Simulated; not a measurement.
# VB15N16, PBE: a self-consistent calculation at fixed positions

Program: an electronic-structure code (development build), plane waves with its own PAW datasets. The cell is a crystal's, with a point defect. It was generated, and needn't be a real material.

## Input

Lengths are in Å, energies in eV and positions fractional. Keys for the starting density, mixing and convergence are left out.

```yaml
crystal:
  lattice:
    - [-3.64731609, 3.64731609, 3.64731609]
    - [3.64731609, -3.64731609, 3.64731609]
    - [3.64731609, 3.64731609, -3.64731609]
  atoms:
    - { symbol: V, position: [0.0, 0.0, 0.0], spin: 2.0 }
    - { symbol: B, position: [0.0, 0.25, 0.75] }
    - { symbol: B, position: [0.0, 0.5, 0.5] }
    - { symbol: B, position: [0.0, 0.75, 0.25] }
    - { symbol: B, position: [0.25, 0.0, 0.75] }
    - { symbol: B, position: [0.25, 0.25, 0.5] }
    - { symbol: B, position: [0.25, 0.5, 0.25] }
    - { symbol: B, position: [0.25, 0.75, 0.0] }
    - { symbol: B, position: [0.5, 0.0, 0.5] }
    - { symbol: B, position: [0.5, 0.25, 0.25] }
    - { symbol: B, position: [0.5, 0.5, 0.0] }
    - { symbol: B, position: [0.5, 0.75, 0.75] }
    - { symbol: B, position: [0.75, 0.0, 0.25] }
    - { symbol: B, position: [0.75, 0.25, 0.0] }
    - { symbol: B, position: [0.75, 0.5, 0.75] }
    - { symbol: B, position: [0.75, 0.75, 0.5] }
    - { symbol: "N", position: [0.25, 0.25, 0.25] }
    - { symbol: "N", position: [0.25, 0.5, 0.0] }
    - { symbol: "N", position: [0.25, 0.75, 0.75] }
    - { symbol: "N", position: [0.25, 0.0, 0.5] }
    - { symbol: "N", position: [0.5, 0.25, 0.0] }
    - { symbol: "N", position: [0.5, 0.5, 0.75] }
    - { symbol: "N", position: [0.5, 0.75, 0.5] }
    - { symbol: "N", position: [0.5, 0.0, 0.25] }
    - { symbol: "N", position: [0.75, 0.25, 0.75] }
    - { symbol: "N", position: [0.75, 0.5, 0.5] }
    - { symbol: "N", position: [0.75, 0.75, 0.25] }
    - { symbol: "N", position: [0.75, 0.0, 0.0] }
    - { symbol: "N", position: [0.0, 0.25, 0.5] }
    - { symbol: "N", position: [0.0, 0.5, 0.25] }
    - { symbol: "N", position: [0.0, 0.75, 0.0] }
    - { symbol: "N", position: [0.0, 0.0, 0.75] }
kpoints:
  mp_grid: { grid: [4, 4, 4], shift: [0.0, 0.0, 0.0] }
magnetization:
  spin_polarized: true
scf:
  occupations: { method: gaussian, width: 0.0623 }
hamiltonian:
  pseudopotentials: { kind: paw }
  xc: pbe
basis:
  ecutwfc: 420
```

## Result

- Free energy: -11420.2278 eV per cell, -356.8821 eV per atom (its zero depends on the PAW datasets)
- Energy extrapolated to zero smearing: -11420.2277 eV per cell
- Valence electrons: 138
- k-points at the start of the run: 8
- Spin: collinear
- Total spin moment of the cell: about 2.0 μB

Electrons near each atom are the smooth valence density's integral over a sphere (radii in Å: V 1.40, B 1.15, N 1.02). The spheres may overlap, only waves up to 11 Å⁻¹ are summed, and the values aren't ionic charges. The spin moments are the program's own, from other spheres that don't overlap.

| Atom | Electrons | Spin moment, μB |
|---|---|---|
| V 1 | 17.15 | 0.90 |
| B 2 | 4.18 | 0.02 |
| B 3 | 4.17 | 0.00 |
| B 4 | 4.18 | 0.02 |
| B 5 | 4.18 | 0.02 |
| B 6 | 4.18 | 0.02 |
| B 7 | 4.18 | 0.02 |
| B 8 | 4.18 | 0.02 |
| B 9 | 4.17 | 0.00 |
| B 10 | 4.18 | 0.02 |
| B 11 | 4.17 | 0.00 |
| B 12 | 4.18 | 0.02 |
| B 13 | 4.18 | 0.02 |
| B 14 | 4.18 | 0.02 |
| B 15 | 4.18 | 0.02 |
| B 16 | 4.18 | 0.02 |
| N 17 | 5.76 | -0.01 |
| N 18 | 5.45 | 0.00 |
| N 19 | 5.45 | 0.00 |
| N 20 | 5.45 | 0.00 |
| N 21 | 5.45 | 0.00 |
| N 22 | 5.45 | 0.00 |
| N 23 | 5.45 | 0.00 |
| N 24 | 5.45 | 0.00 |
| N 25 | 5.45 | 0.00 |
| N 26 | 5.45 | 0.00 |
| N 27 | 5.45 | 0.00 |
| N 28 | 5.76 | -0.01 |
| N 29 | 5.45 | 0.00 |
| N 30 | 5.45 | 0.00 |
| N 31 | 5.76 | -0.01 |
| N 32 | 5.76 | -0.01 |

Long-wave Fourier components of the smooth valence density, as its integral over the cell times exp(-iG·r), in electrons:

| h k l | d, Å | Re | Im |
|---|---|---|---|
| 0 0 1 | 5.158 | 8.85 | 0.00 |
| 0 1 0 | 5.158 | 8.85 | 0.00 |
| 0 1 -1 | 5.158 | 8.85 | 0.00 |
| 1 0 0 | 5.158 | 8.85 | 0.00 |
| 1 0 -1 | 5.158 | 8.85 | 0.00 |
| 1 -1 0 | 5.158 | 8.85 | 0.00 |
| 1 -1 -1 | 3.647 | 7.94 | 0.00 |
| 1 1 -1 | 3.647 | 7.94 | 0.00 |
| 1 -1 1 | 3.647 | 7.94 | 0.00 |
| 0 1 1 | 2.978 | 7.25 | 0.09 |
| 0 1 -2 | 2.978 | 7.25 | 0.09 |
| 0 2 -1 | 2.978 | 7.25 | -0.09 |
| 1 0 1 | 2.978 | 7.25 | 0.09 |
| 1 0 -2 | 2.978 | 7.25 | 0.09 |

This state isn't known to be the ground state.
